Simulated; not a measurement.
# Ga2Se4Tl2, r2SCAN: a self-consistent calculation at fixed positions

Program: an electronic-structure code (development build), plane waves with its own PAW datasets. The cell is a known structure type with other elements put in, at an estimated volume. It was generated, and needn't be a real material.

## Input

Lengths are in Å, energies in eV and positions fractional. Keys for the starting density, mixing and convergence are left out.

```yaml
crystal:
  lattice:
    - [0.0, 0.0, 6.628973]
    - [4.0696, -4.0696, 3.314487]
    - [4.0696, 4.0696, -3.314487]
  atoms:
    - { symbol: Ga, position: [0.75, 0.5, 0.5] }
    - { symbol: Ga, position: [0.25, 0.5, 0.5] }
    - { symbol: Se, position: [0.67, 0.5, 0.84] }
    - { symbol: Se, position: [0.17, 0.16, 0.5] }
    - { symbol: Se, position: [0.33, 0.5, 0.16] }
    - { symbol: Se, position: [0.83, 0.84, 0.5] }
    - { symbol: Tl, position: [0.25, 0.0, 0.0] }
    - { symbol: Tl, position: [0.75, 0.0, 0.0] }
kpoints:
  mp_grid: { grid: [4, 3, 3], shift: [0.5, 0.5, 0.5] }
magnetization:
  spin_polarized: false
scf:
  occupations: { method: fermi_dirac }
  lower_state_search: "off"
hamiltonian:
  pseudopotentials: { kind: paw }
  xc: r2scan
basis:
  ecutwfc: 500
```

## Result

- Free energy: -52415.2147 eV per cell, -6551.9018 eV per atom (its zero depends on the PAW datasets)
- Energy extrapolated to zero smearing: -52415.2144 eV per cell
- Valence electrons: 116
- k-points at the start of the run: 12
- Spin: not polarised

Electrons near each atom are the smooth valence density's integral over a sphere (radii in Å: Ga 1.40, Se 1.40, Tl 1.40). The spheres may overlap, only waves up to 11 Å⁻¹ are summed, and the values aren't ionic charges.

| Atom | Electrons |
|---|---|
| Ga 1 | 11.87 |
| Ga 2 | 11.87 |
| Se 3 | 14.98 |
| Se 4 | 14.98 |
| Se 5 | 14.98 |
| Se 6 | 14.98 |
| Tl 7 | 11.14 |
| Tl 8 | 11.14 |

Long-wave Fourier components of the smooth valence density, as its integral over the cell times exp(-iG·r), in electrons:

| h k l | d, Å | Re | Im |
|---|---|---|---|
| 0 1 0 | 5.755 | -14.8 | 0.00 |
| 0 0 1 | 5.755 | -14.8 | 0.00 |
| 0 1 1 | 4.070 | 11.1 | 0.00 |
| 0 1 -1 | 4.070 | 11.1 | 0.00 |
| 2 1 -1 | 3.314 | 12.4 | 0.00 |
| 1 2 -1 | 3.191 | 33.6 | 0.00 |
| 1 0 -2 | 3.191 | 33.6 | 0.00 |
| 1 1 -2 | 3.191 | -33.6 | 0.00 |
| 1 2 0 | 3.191 | -33.6 | 0.00 |
| 1 0 1 | 3.191 | -33.6 | 0.00 |
| 1 1 1 | 3.191 | 33.6 | 0.00 |
| 1 -1 0 | 3.191 | 33.6 | 0.00 |
| 1 -1 -1 | 3.191 | -33.6 | 0.00 |
| 0 2 0 | 2.878 | 42.7 | 0.00 |

This state isn't known to be the ground state.
